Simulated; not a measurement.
# S6Tl4Sn2, PBE: a self-consistent calculation at fixed positions

Program: an electronic-structure code (development build), plane waves with its own PAW datasets. The cell is strained, with displaced atoms. It was generated, and needn't be a real material.

## Input

Lengths are in Å, energies in eV and positions fractional. Keys for the starting density, mixing and convergence are left out.

```yaml
crystal:
  lattice:
    - [0.024645, 3.946767, -0.006311]
    - [11.347199, -1.899343, -0.039472]
    - [0.540102, 0.015462, -7.368005]
  atoms:
    - { symbol: S, position: [0.078058, 0.178169, 0.009165] }
    - { symbol: S, position: [0.894698, 0.84266, 0.988412] }
    - { symbol: Tl, position: [0.471755, 0.003276, 0.743305] }
    - { symbol: Tl, position: [0.521617, 0.997757, 0.268239] }
    - { symbol: Tl, position: [0.376571, 0.675854, 0.791688] }
    - { symbol: Tl, position: [0.726351, 0.321032, 0.208725] }
    - { symbol: Sn, position: [0.134832, 0.304643, 0.737309] }
    - { symbol: Sn, position: [0.868515, 0.690475, 0.299138] }
    - { symbol: S, position: [0.024222, 0.141442, 0.499887] }
    - { symbol: S, position: [0.905637, 0.813808, 0.512098] }
    - { symbol: S, position: [0.729464, 0.437006, 0.710464] }
    - { symbol: S, position: [0.232103, 0.576757, 0.266722] }
kpoints:
  mp_grid: { grid: [5, 2, 3], shift: [0.0, 0.5, 0.0] }
magnetization:
  spin_polarized: false
scf:
  occupations: { method: fermi_dirac }
  lower_state_search: "off"
hamiltonian:
  pseudopotentials: { kind: paw }
  xc: pbe
basis:
  ecutwfc: 420
```

## Result

- Free energy: -63239.9179 eV per cell, -5269.9932 eV per atom (its zero depends on the PAW datasets)
- Energy extrapolated to zero smearing: -63239.8970 eV per cell
- Valence electrons: 116
- k-points at the start of the run: 15
- Spin: not polarised

Electrons near each atom are the smooth valence density's integral over a sphere (radii in Å: S 1.32, Tl 1.40, Sn 1.40). The spheres may overlap, only waves up to 11 Å⁻¹ are summed, and the values aren't ionic charges.

| Atom | Electrons |
|---|---|
| S 1 | 5.28 |
| S 2 | 5.13 |
| Tl 3 | 11.17 |
| Tl 4 | 11.15 |
| Tl 5 | 11.15 |
| Tl 6 | 11.17 |
| Sn 7 | 12.27 |
| Sn 8 | 12.62 |
| S 9 | 5.18 |
| S 10 | 5.41 |
| S 11 | 5.28 |
| S 12 | 5.51 |

Long-wave Fourier components of the smooth valence density, as its integral over the cell times exp(-iG·r), in electrons:

| h k l | d, Å | Re | Im |
|---|---|---|---|
| 0 1 0 | 11.325 | 5.65 | 0.60 |
| 0 0 1 | 7.366 | -2.46 | 0.95 |
| 0 1 1 | 6.404 | 5.31 | -3.02 |
| 0 1 -1 | 5.969 | -7.37 | -3.37 |
| 0 2 0 | 5.663 | -12.4 | -2.05 |
| 0 2 1 | 4.666 | -8.33 | 2.88 |
| 0 2 -1 | 4.332 | 2.17 | 2.95 |
| 1 0 0 | 3.896 | 1.39 | 4.03 |
| 1 -1 0 | 3.880 | -8.68 | 3.66 |
| 0 3 0 | 3.775 | 34.7 | -0.24 |
| 0 0 2 | 3.683 | -40.0 | 3.89 |
| 0 1 2 | 3.584 | -6.36 | 1.92 |
| 1 1 0 | 3.516 | -14.1 | -4.63 |
| 1 -2 0 | 3.480 | -14.3 | -3.77 |

This state isn't known to be the ground state.
